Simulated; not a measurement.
# Mg3N6Be6, PBE: a self-consistent calculation at fixed positions

Program: an electronic-structure code (development build), plane waves with its own PAW datasets. The cell is a slab in vacuum. It was generated, and needn't be a real material.

## Input

Lengths are in Å, energies in eV and positions fractional. Keys for the starting density, mixing and convergence are left out.

```yaml
crystal:
  lattice:
    - [5.161596, 0.0, 0.0]
    - [0.211664, 4.824734, 0.0]
    - [0.0, 0.0, 16.435178]
  atoms:
    - { symbol: Mg, position: [0.022166, 0.251329, 0.04524] }
    - { symbol: Mg, position: [0.004979, 0.775534, 0.129131] }
    - { symbol: Mg, position: [0.025736, 0.301178, 0.220142] }
    - { symbol: "N", position: [0.291203, 0.595847, 0.043755] }
    - { symbol: "N", position: [0.288406, 0.138959, 0.136051] }
    - { symbol: "N", position: [0.290419, 0.654277, 0.222704] }
    - { symbol: "N", position: [0.718499, 0.920235, 0.038383] }
    - { symbol: "N", position: [0.737716, 0.441575, 0.13243] }
    - { symbol: "N", position: [0.769305, 0.963971, 0.226053] }
    - { symbol: Be, position: [0.617659, 0.599209, 0.046404] }
    - { symbol: Be, position: [0.644594, 0.129855, 0.131059] }
    - { symbol: Be, position: [0.643294, 0.633495, 0.221736] }
    - { symbol: Be, position: [0.379531, 0.914254, 0.045615] }
    - { symbol: Be, position: [0.375368, 0.431279, 0.13738] }
    - { symbol: Be, position: [0.432889, 0.936797, 0.21909] }
kpoints:
  mp_grid: { grid: [4, 4, 1], shift: [0.0, 0.0, 0.0] }
magnetization:
  spin_polarized: false
scf:
  occupations: { method: fermi_dirac }
  lower_state_search: "off"
hamiltonian:
  pseudopotentials: { kind: paw }
  xc: pbe
basis:
  ecutwfc: 420
```

## Result

- Free energy: -8637.8322 eV per cell, -575.8555 eV per atom (its zero depends on the PAW datasets)
- Energy extrapolated to zero smearing: -8637.8321 eV per cell
- Valence electrons: 72
- k-points at the start of the run: 10
- Spin: not polarised

Electrons near each atom are the smooth valence density's integral over a sphere (radii in Å: Mg 1.40, N 1.02, Be 1.31). The spheres may overlap, only waves up to 11 Å⁻¹ are summed, and the values aren't ionic charges.

| Atom | Electrons |
|---|---|
| Mg 1 | 9.34 |
| Mg 2 | 9.71 |
| Mg 3 | 9.44 |
| N 4 | 5.03 |
| N 5 | 5.20 |
| N 6 | 4.98 |
| N 7 | 4.93 |
| N 8 | 5.18 |
| N 9 | 4.92 |
| Be 10 | 3.55 |
| Be 11 | 3.72 |
| Be 12 | 2.97 |
| Be 13 | 3.22 |
| Be 14 | 4.22 |
| Be 15 | 3.52 |

Long-wave Fourier components of the smooth valence density, as the integral over the cell of the density times exp(-iG·r), in electrons:

| h k l | d, Å | Re | Im |
|---|---|---|---|
| 0 0 1 | 16.435 | 42.7 | -46.9 |
| 0 0 2 | 8.218 | -3.90 | -41.6 |
| 0 0 3 | 5.478 | -12.8 | -9.80 |
| 1 0 0 | 5.157 | 15.8 | -1.98 |
| 1 0 1 | 4.920 | 7.84 | -12.2 |
| 1 0 -1 | 4.920 | 10.6 | 9.71 |
| 0 1 0 | 4.825 | -0.42 | -1.97 |
| 0 1 1 | 4.629 | -1.35 | -0.44 |
| 0 1 -1 | 4.629 | 1.14 | -1.75 |
| 1 0 2 | 4.368 | -3.16 | -9.98 |
| 1 0 -2 | 4.368 | -0.39 | 10.3 |
| 0 1 2 | 4.161 | 0.16 | 0.92 |
| 0 1 -2 | 4.161 | 1.23 | -0.58 |
| 0 0 4 | 4.109 | 4.15 | -1.14 |

This state isn't known to be the ground state.
